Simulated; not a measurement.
# Hg2Ca3Cl2O5, r2SCAN: a self-consistent calculation at fixed positions

Program: an electronic-structure code (development build), plane waves with its own PAW datasets. The cell is a known structure type with other elements put in, then strained and with its atoms displaced. It was generated, and needn't be a real material.

## Input

Lengths are in Å, energies in eV and positions fractional. Keys for the starting density, mixing and convergence are left out.

```yaml
crystal:
  lattice:
    - [0.054776, 4.009583, 0.023608]
    - [4.265002, 0.054776, -0.056311]
    - [2.324081, 1.963343, -11.958074]
  atoms:
    - { symbol: Hg, position: [0.580124, 0.616277, 0.835285] }
    - { symbol: Hg, position: [0.443229, 0.419179, 0.164672] }
    - { symbol: Ca, position: [0.018602, 0.994795, 0.999575] }
    - { symbol: Ca, position: [0.191654, 0.181498, 0.666263] }
    - { symbol: Ca, position: [0.847709, 0.805738, 0.334708] }
    - { symbol: Cl, position: [0.70546, 0.739961, 0.578152] }
    - { symbol: Cl, position: [0.282693, 0.34264, 0.416933] }
    - { symbol: O, position: [0.491455, 0.51746, 0.000238] }
    - { symbol: O, position: [0.557639, 0.103288, 0.813497] }
    - { symbol: O, position: [0.081879, 0.60302, 0.805806] }
    - { symbol: O, position: [0.432472, 0.966051, 0.164104] }
    - { symbol: O, position: [0.920379, 0.431044, 0.177697] }
kpoints:
  mp_grid: { grid: [5, 4, 2], shift: [0.5, 0.5, 0.0] }
magnetization:
  spin_polarized: false
scf:
  occupations: { method: fermi_dirac }
  lower_state_search: "off"
hamiltonian:
  pseudopotentials: { kind: paw }
  xc: r2scan
basis:
  ecutwfc: 500
```

## Result

- Free energy: -38134.4492 eV per cell, -3177.8708 eV per atom (its zero depends on the PAW datasets)
- Energy extrapolated to zero smearing: -38134.4132 eV per cell
- Valence electrons: 114
- k-points at the start of the run: 20
- Spin: not polarised

Electrons near each atom are the smooth valence density's integral over a sphere (radii in Å: Hg 1.40, Ca 1.40, Cl 1.28, O 0.95). The spheres may overlap, only waves up to 11 Å⁻¹ are summed, and the values aren't ionic charges.

| Atom | Electrons |
|---|---|
| Hg 1 | 19.13 |
| Hg 2 | 19.28 |
| Ca 3 | 8.18 |
| Ca 4 | 8.28 |
| Ca 5 | 8.26 |
| Cl 6 | 6.25 |
| Cl 7 | 6.26 |
| O 8 | 5.75 |
| O 9 | 5.63 |
| O 10 | 5.68 |
| O 11 | 5.65 |
| O 12 | 5.71 |

Long-wave Fourier components of the smooth valence density, as its integral over the cell times exp(-iG·r), in electrons:

| h k l | d, Å | Re | Im |
|---|---|---|---|
| 0 0 1 | 11.938 | 23.9 | 0.52 |
| 0 0 2 | 5.969 | -19.2 | -1.54 |
| 0 1 1 | 4.216 | -19.8 | 4.01 |
| 0 1 0 | 4.177 | -20.5 | 3.54 |
| 0 0 3 | 3.979 | -24.7 | -3.79 |
| 1 0 0 | 3.961 | -22.1 | -0.36 |
| 1 0 1 | 3.945 | -18.1 | -0.75 |
| 0 1 2 | 3.801 | -8.99 | -0.44 |
| 0 1 -1 | 3.716 | -0.86 | -2.26 |
| 1 0 -1 | 3.598 | -10.2 | 0.95 |
| 1 0 2 | 3.562 | -3.49 | 1.11 |
| 0 1 3 | 3.224 | 19.5 | 0.60 |
| 0 1 -2 | 3.138 | 25.3 | 1.64 |
| 1 0 -2 | 3.089 | 19.5 | -3.04 |

This state isn't known to be the ground state.
